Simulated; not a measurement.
# Br6C2H2, PBE: a self-consistent calculation at fixed positions

Program: an electronic-structure code (development build), plane waves with its own PAW datasets. The cell is disordered. It was generated, and needn't be a real material.

## Input

Lengths are in Å, energies in eV and positions fractional. Keys for the starting density, mixing and convergence are left out.

```yaml
crystal:
  lattice:
    - [6.162773, 0.235088, -0.550625]
    - [0.953223, 6.951285, -0.628866]
    - [0.387244, -0.824437, 6.65149]
  atoms:
    - { symbol: Br, position: [0.214734, 0.779853, 0.804352] }
    - { symbol: Br, position: [0.845035, 0.267756, 0.296094] }
    - { symbol: Br, position: [0.757655, 0.74921, 0.50883] }
    - { symbol: Br, position: [0.269024, 0.677631, 0.291869] }
    - { symbol: Br, position: [0.70376, 0.864032, 0.017507] }
    - { symbol: Br, position: [0.316198, 0.247206, 0.967279] }
    - { symbol: C, position: [0.544397, 0.171969, 0.571071] }
    - { symbol: C, position: [0.858462, 0.208288, 0.837929] }
    - { symbol: H, position: [0.904683, 0.558007, 0.137949] }
    - { symbol: H, position: [0.2412, 0.277281, 0.417715] }
kpoints:
  mp_grid: { grid: [3, 3, 3], shift: [0.0, 0.5, 0.0] }
magnetization:
  spin_polarized: false
scf:
  occupations: { method: fermi_dirac }
  lower_state_search: "off"
hamiltonian:
  pseudopotentials: { kind: paw }
  xc: pbe
basis:
  ecutwfc: 420
```

## Result

- Free energy: -17213.4982 eV per cell, -1721.3498 eV per atom (its zero depends on the PAW datasets)
- Energy extrapolated to zero smearing: -17213.2974 eV per cell
- Valence electrons: 52
- k-points at the start of the run: 14
- Spin: not polarised

Electrons near each atom are the smooth valence density's integral over a sphere (radii in Å: Br 1.40, C 1.06, H 0.66). The spheres may overlap, only waves up to 11 Å⁻¹ are summed, and the values aren't ionic charges.

| Atom | Electrons |
|---|---|
| Br 1 | 5.75 |
| Br 2 | 5.77 |
| Br 3 | 5.75 |
| Br 4 | 5.76 |
| Br 5 | 5.75 |
| Br 6 | 5.76 |
| C 7 | 2.80 |
| C 8 | 2.77 |
| H 9 | 0.36 |
| H 10 | 0.39 |

Long-wave Fourier components of the smooth valence density, as its integral over the cell times exp(-iG·r), in electrons:

| h k l | d, Å | Re | Im |
|---|---|---|---|
| 0 1 0 | 6.791 | 3.38 | 2.77 |
| 0 0 1 | 6.575 | 2.91 | -1.50 |
| 1 0 0 | 6.091 | -0.31 | 2.48 |
| 0 1 -1 | 5.277 | 3.76 | -7.87 |
| 1 1 0 | 4.994 | 0.04 | 4.52 |
| 1 0 1 | 4.471 | 2.46 | -5.78 |
| 1 0 -1 | 4.466 | -2.06 | -3.07 |
| 0 1 1 | 4.315 | 2.58 | 2.41 |
| 1 1 -1 | 4.288 | -0.14 | 1.56 |
| 1 -1 0 | 4.182 | -4.03 | 4.09 |
| 1 -1 1 | 3.744 | 6.94 | 4.26 |
| 1 1 1 | 3.725 | -3.49 | -0.41 |
| 0 2 0 | 3.396 | -19.2 | -0.77 |
| 1 -1 -1 | 3.347 | -1.91 | 0.94 |

This state isn't known to be the ground state.
